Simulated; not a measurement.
# Cd2Br6Cs2, a composed functional: a self-consistent calculation at fixed positions

Program: an electronic-structure code (development build), plane waves with its own PAW datasets. The cell is strained, with displaced atoms. It was generated, and needn't be a real material.

## Input

Lengths are in Å, energies in eV and positions fractional. Keys for the starting density, mixing and convergence are left out.

```yaml
crystal:
  lattice:
    - [3.491482, 6.024278, 0.031855]
    - [-3.443375, 5.996503, 0.024076]
    - [0.006685, 0.027753, 6.060192]
  atoms:
    - { symbol: Cd, position: [0.992831, 0.996139, 0.999776] }
    - { symbol: Cd, position: [0.979509, 0.970061, 0.49201] }
    - { symbol: Br, position: [0.1622, 0.652725, 0.227652] }
    - { symbol: Br, position: [0.400218, 0.778604, 0.715766] }
    - { symbol: Br, position: [0.204963, 0.162748, 0.262477] }
    - { symbol: Br, position: [0.801174, 0.398101, 0.797096] }
    - { symbol: Br, position: [0.588021, 0.23558, 0.216148] }
    - { symbol: Br, position: [0.822684, 0.790362, 0.68436] }
    - { symbol: Cs, position: [0.690431, 0.690837, 0.268608] }
    - { symbol: Cs, position: [0.291016, 0.334879, 0.757733] }
kpoints:
  mp_grid: { grid: [3, 3, 3], shift: [0.0, 0.0, 0.5] }
magnetization:
  spin_polarized: false
scf:
  occupations: { method: fermi_dirac }
  lower_state_search: "off"
hamiltonian:
  pseudopotentials: { kind: paw }
  xc: { exchange: { b88: 0.22, rpw86: 0.78 }, correlation: lda }
basis:
  ecutwfc: 420
```

## Result

- Free energy: -45382.7769 eV per cell, -4538.2777 eV per atom (its zero depends on the PAW datasets)
- Energy extrapolated to zero smearing: -45382.7768 eV per cell
- Valence electrons: 100
- k-points at the start of the run: 14
- Spin: not polarised

Electrons near each atom are the smooth valence density's integral over a sphere (radii in Å: Cd 1.40, Br 1.40, Cs 1.40). The spheres may overlap, only waves up to 11 Å⁻¹ are summed, and the values aren't ionic charges.

| Atom | Electrons |
|---|---|
| Cd 1 | 18.76 |
| Cd 2 | 18.90 |
| Br 3 | 6.35 |
| Br 4 | 6.22 |
| Br 5 | 6.21 |
| Br 6 | 6.24 |
| Br 7 | 6.22 |
| Br 8 | 6.40 |
| Cs 9 | 6.80 |
| Cs 10 | 6.76 |

Long-wave Fourier components of the smooth valence density, as its integral over the cell times exp(-iG·r), in electrons:

| h k l | d, Å | Re | Im |
|---|---|---|---|
| 0 0 1 | 6.060 | -0.70 | -1.49 |
| 1 0 0 | 6.028 | 30.6 | 2.67 |
| 1 1 0 | 6.010 | 26.0 | 6.14 |
| 0 1 0 | 5.986 | 27.6 | 5.95 |
| 1 0 1 | 4.287 | -1.29 | -2.04 |
| 1 1 1 | 4.287 | 6.86 | -4.32 |
| 0 1 1 | 4.264 | -3.13 | -10.4 |
| 1 0 -1 | 4.260 | 1.52 | -1.13 |
| 0 1 -1 | 4.253 | -0.50 | -3.68 |
| 1 1 -1 | 4.248 | -0.11 | -2.06 |
| 2 1 0 | 3.481 | 28.7 | 8.78 |
| 1 -1 0 | 3.467 | 32.2 | -3.51 |
| 1 2 0 | 3.457 | 28.2 | 7.35 |
| 2 1 1 | 3.031 | 1.06 | -4.95 |

This state isn't known to be the ground state.
